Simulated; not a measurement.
# Te, a composed functional: a self-consistent calculation at fixed positions

Program: an electronic-structure code (development build), plane waves with its own PAW datasets. The system is an isolated atom, molecule or cluster in a periodic box.

## Input

Lengths are in Å, energies in eV and positions fractional. Keys for the starting density, mixing and convergence are left out.

```yaml
crystal:
  lattice:
    - [8.831975, 0.0, 0.0]
    - [0.0, 8.338701, 0.0]
    - [0.0, 0.0, 8.651142]
  atoms:
    - { symbol: Te, position: [0.435305, 0.225734, 0.497569] }
kpoints:
  mp_grid: { grid: [1, 1, 1], shift: [0.0, 0.0, 0.0] }
magnetization:
  spin_polarized: false
scf:
  occupations: { method: fermi_dirac }
  lower_state_search: "off"
hamiltonian:
  pseudopotentials: { kind: paw }
  xc: { exchange: rpbe, correlation: lda }
basis:
  ecutwfc: 420
```

## Result

- Free energy: -7046.5727 eV per cell, -7046.5727 eV per atom (its zero depends on the PAW datasets)
- Energy extrapolated to zero smearing: -7046.3817 eV per cell
- Valence electrons: 16
- k-points at the start of the run: 1
- Spin: not polarised

Electrons near each atom are the smooth valence density's integral over a sphere (radii in Å: Te 1.40). The spheres may overlap, only waves up to 11 Å⁻¹ are summed, and the values aren't ionic charges.

| Atom | Electrons |
|---|---|
| Te 1 | 13.81 |

Long-wave Fourier components of the smooth valence density, as its integral over the cell times exp(-iG·r), in electrons:

| h k l | d, Å | Re | Im |
|---|---|---|---|
| 1 0 0 | 8.832 | -13.6 | -5.85 |
| 0 0 1 | 8.651 | -14.8 | -0.23 |
| 0 1 0 | 8.339 | 2.23 | -14.5 |
| 1 0 1 | 6.180 | 12.5 | 5.62 |
| 1 0 -1 | 6.180 | 12.7 | 5.24 |
| 1 1 0 | 6.063 | -7.24 | 11.6 |
| 1 -1 0 | 6.063 | 3.43 | -13.2 |
| 0 1 1 | 6.004 | -2.27 | 13.4 |
| 0 1 -1 | 6.004 | -1.86 | 13.5 |
| 1 1 1 | 4.965 | 6.92 | -10.7 |
| 1 1 -1 | 4.965 | 6.59 | -10.9 |
| 1 -1 1 | 4.965 | -3.39 | 12.3 |
| 1 -1 -1 | 4.965 | -3.01 | 12.4 |
| 2 0 0 | 4.416 | 8.30 | 8.77 |

This state isn't known to be the ground state.
